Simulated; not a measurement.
# Cl2O2Sc2, PBE: a self-consistent calculation at fixed positions

Program: an electronic-structure code (development build), plane waves with its own PAW datasets. The cell is a known structure type with other elements put in, at an estimated volume. It was generated, and needn't be a real material.

## Input

Lengths are in Å, energies in eV and positions fractional. Keys for the starting density, mixing and convergence are left out.

```yaml
crystal:
  lattice:
    - [3.486663, 0.0, 0.0]
    - [0.0, 3.883202, 0.0]
    - [0.0, 0.0, 8.543575]
  atoms:
    - { symbol: Cl, position: [0.25, 0.25, 0.16758] }
    - { symbol: Cl, position: [0.75, 0.75, 0.83242] }
    - { symbol: O, position: [0.75, 0.75, 0.4679] }
    - { symbol: O, position: [0.25, 0.25, 0.5321] }
    - { symbol: Sc, position: [0.75, 0.25, 0.39341] }
    - { symbol: Sc, position: [0.25, 0.75, 0.60659] }
kpoints:
  mp_grid: { grid: [5, 5, 2], shift: [0.0, 0.0, 0.5] }
magnetization:
  spin_polarized: false
scf:
  occupations: { method: fermi_dirac }
  lower_state_search: "off"
hamiltonian:
  pseudopotentials: { kind: paw }
  xc: pbe
basis:
  ecutwfc: 420
```

## Result

- Free energy: -7578.1488 eV per cell, -1263.0248 eV per atom (its zero depends on the PAW datasets)
- Energy extrapolated to zero smearing: -7578.1488 eV per cell
- Valence electrons: 48
- k-points at the start of the run: 9
- Spin: not polarised

Electrons near each atom are the smooth valence density's integral over a sphere (radii in Å: Cl 1.28, O 0.95, Sc 1.40). The spheres may overlap, only waves up to 11 Å⁻¹ are summed, and the values aren't ionic charges.

| Atom | Electrons |
|---|---|
| Cl 1 | 6.21 |
| Cl 2 | 6.21 |
| O 3 | 5.79 |
| O 4 | 5.79 |
| Sc 5 | 9.96 |
| Sc 6 | 9.96 |

Long-wave Fourier components of the smooth valence density, as its integral over the cell times exp(-iG·r), in electrons:

| h k l | d, Å | Re | Im |
|---|---|---|---|
| 0 0 1 | 8.544 | -20.6 | 0.00 |
| 0 0 2 | 4.272 | 8.25 | 0.00 |
| 0 1 1 | 3.535 | -14.3 | 0.00 |
| 0 1 -1 | 3.535 | 14.3 | 0.00 |
| 1 0 1 | 3.228 | 3.28 | 0.00 |
| 1 0 -1 | 3.228 | -3.28 | 0.00 |
| 0 1 2 | 2.873 | 2.82 | 0.00 |
| 0 1 -2 | 2.873 | -2.82 | 0.00 |
| 0 0 3 | 2.848 | -8.73 | 0.00 |
| 1 0 2 | 2.701 | -19.5 | 0.00 |
| 1 0 -2 | 2.701 | 19.5 | 0.00 |
| 1 1 0 | 2.594 | -2.65 | 0.00 |
| 1 -1 0 | 2.594 | 2.65 | 0.00 |
| 1 1 1 | 2.482 | -3.00 | 0.00 |

This state isn't known to be the ground state.
